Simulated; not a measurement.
# Mg2Mo2N4, PBE: a self-consistent calculation at fixed positions

Program: an electronic-structure code (development build), plane waves with its own PAW datasets. The cell matches entry 7208132 of the Crystallography Open Database, at 1.011 times its volume per atom.

## Input

Lengths are in Å, energies in eV and positions fractional. Keys for the starting density, mixing and convergence are left out.

```yaml
crystal:
  lattice:
    - [2.921645, 0.0, 0.0]
    - [-1.460817, 2.530223, 0.0]
    - [0.0, 0.0, 10.58956]
  atoms:
    - { symbol: Mg, position: [0.0, 0.0, 0.0] }
    - { symbol: Mg, position: [0.0, 0.0, 0.5] }
    - { symbol: Mo, position: [0.33333, 0.66667, 0.75] }
    - { symbol: Mo, position: [0.66666, 0.33333, 0.25] }
    - { symbol: "N", position: [0.33333, 0.66667, 0.1384] }
    - { symbol: "N", position: [0.66666, 0.33333, 0.6384] }
    - { symbol: "N", position: [0.33333, 0.66667, 0.3616] }
    - { symbol: "N", position: [0.66667, 0.33334, 0.8616] }
kpoints:
  mp_grid: { grid: [7, 7, 2], shift: [0.0, 0.0, 0.0] }
magnetization:
  spin_polarized: false
scf:
  occupations: { method: fermi_dirac }
  lower_state_search: "off"
hamiltonian:
  pseudopotentials: { kind: paw }
  xc: pbe
basis:
  ecutwfc: 420
```

## Result

- Free energy: -15301.9676 eV per cell, -1912.7460 eV per atom (its zero depends on the PAW datasets)
- Energy extrapolated to zero smearing: -15301.9632 eV per cell
- Valence electrons: 68
- k-points at the start of the run: 16
- Spin: not polarised

Electrons near each atom are the smooth valence density's integral over a sphere (radii in Å: Mg 1.40, Mo 1.40, N 1.02). The spheres may overlap, only waves up to 11 Å⁻¹ are summed, and the values aren't ionic charges.

| Atom | Electrons |
|---|---|
| Mg 1 | 9.46 |
| Mg 2 | 9.46 |
| Mo 3 | 13.51 |
| Mo 4 | 13.51 |
| N 5 | 5.10 |
| N 6 | 5.10 |
| N 7 | 5.10 |
| N 8 | 5.10 |

Long-wave Fourier components of the smooth valence density, as its integral over the cell times exp(-iG·r), in electrons:

| h k l | d, Å | Re | Im |
|---|---|---|---|
| 0 0 2 | 5.295 | -8.19 | 0.00 |
| 0 0 4 | 2.647 | 15.1 | 0.00 |
| 0 1 0 | 2.530 | 0.94 | 0.00 |
| 1 0 0 | 2.530 | 0.94 | 0.00 |
| 1 -1 0 | 2.530 | 0.94 | 0.00 |
| 0 1 1 | 2.461 | -2.99 | 0.00 |
| 0 1 -1 | 2.461 | 2.99 | 0.00 |
| 1 0 1 | 2.461 | 2.99 | 0.00 |
| 1 0 -1 | 2.461 | -2.99 | 0.00 |
| 1 -1 1 | 2.461 | -2.99 | 0.00 |
| 1 -1 -1 | 2.461 | 2.99 | 0.00 |
| 0 1 2 | 2.283 | 18.6 | 0.00 |
| 0 1 -2 | 2.283 | 18.6 | 0.00 |
| 1 0 2 | 2.283 | 18.6 | 0.00 |

This state isn't known to be the ground state.
